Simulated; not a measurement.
# V3NiSr, r2SCAN: a self-consistent calculation at fixed positions

Program: an electronic-structure code (development build), plane waves with its own PAW datasets. The cell is a known structure type with other elements put in, at an estimated volume. It was generated, and needn't be a real material.

## Input

Lengths are in Å, energies in eV and positions fractional. Keys for the starting density, mixing and convergence are left out.

```yaml
crystal:
  lattice:
    - [0.0, 4.14339587, 0.0]
    - [4.14339587, 0.0, 0.0]
    - [2.07169843, 2.07169843, -4.75528963]
  atoms:
    - { symbol: V, position: [0.75, 0.25, 0.5] }
    - { symbol: V, position: [0.25, 0.75, 0.5] }
    - { symbol: V, position: [0.429, 0.429, 0.142] }
    - { symbol: Ni, position: [0.659, 0.659, 0.682] }
    - { symbol: Sr, position: [0.0, 0.0, 0.0] }
kpoints:
  mp_grid: { grid: [5, 5, 4], shift: [0.5, 0.5, 0.5] }
magnetization:
  spin_polarized: false
scf:
  occupations: { method: fermi_dirac }
  lower_state_search: "off"
hamiltonian:
  pseudopotentials: { kind: paw }
  xc: r2scan
basis:
  ecutwfc: 500
```

## Result

- Free energy: -18148.1673 eV per cell, -3629.6335 eV per atom (its zero depends on the PAW datasets)
- Energy extrapolated to zero smearing: -18148.0563 eV per cell
- Valence electrons: 67
- k-points at the start of the run: 30
- Spin: not polarised

Electrons near each atom are the smooth valence density's integral over a sphere (radii in Å: V 1.40, Ni 1.38, Sr 1.40). The spheres may overlap, only waves up to 11 Å⁻¹ are summed, and the values aren't ionic charges.

| Atom | Electrons |
|---|---|
| V 1 | 12.38 |
| V 2 | 12.38 |
| V 3 | 12.34 |
| Ni 4 | 18.51 |
| Sr 5 | 8.32 |

Long-wave Fourier components of the smooth valence density, as its integral over the cell times exp(-iG·r), in electrons:

| h k l | d, Å | Re | Im |
|---|---|---|---|
| 0 0 1 | 4.755 | -14.2 | 6.10 |
| 0 1 0 | 3.799 | -10.9 | 8.44 |
| 0 1 1 | 3.799 | -10.9 | -8.44 |
| 1 0 0 | 3.799 | -10.9 | 8.44 |
| 1 0 1 | 3.799 | -10.9 | -8.44 |
| 1 1 1 | 2.930 | 9.83 | 0.00 |
| 1 -1 0 | 2.930 | 9.83 | 0.00 |
| 0 1 2 | 2.518 | 14.3 | 5.22 |
| 0 1 -1 | 2.518 | 14.3 | -5.22 |
| 1 0 2 | 2.518 | 14.3 | 5.22 |
| 1 0 -1 | 2.518 | 14.3 | -5.22 |
| 1 1 0 | 2.494 | 17.2 | -5.64 |
| 1 1 2 | 2.494 | 17.2 | 5.64 |
| 1 -1 1 | 2.494 | 17.2 | 5.65 |

This state isn't known to be the ground state.
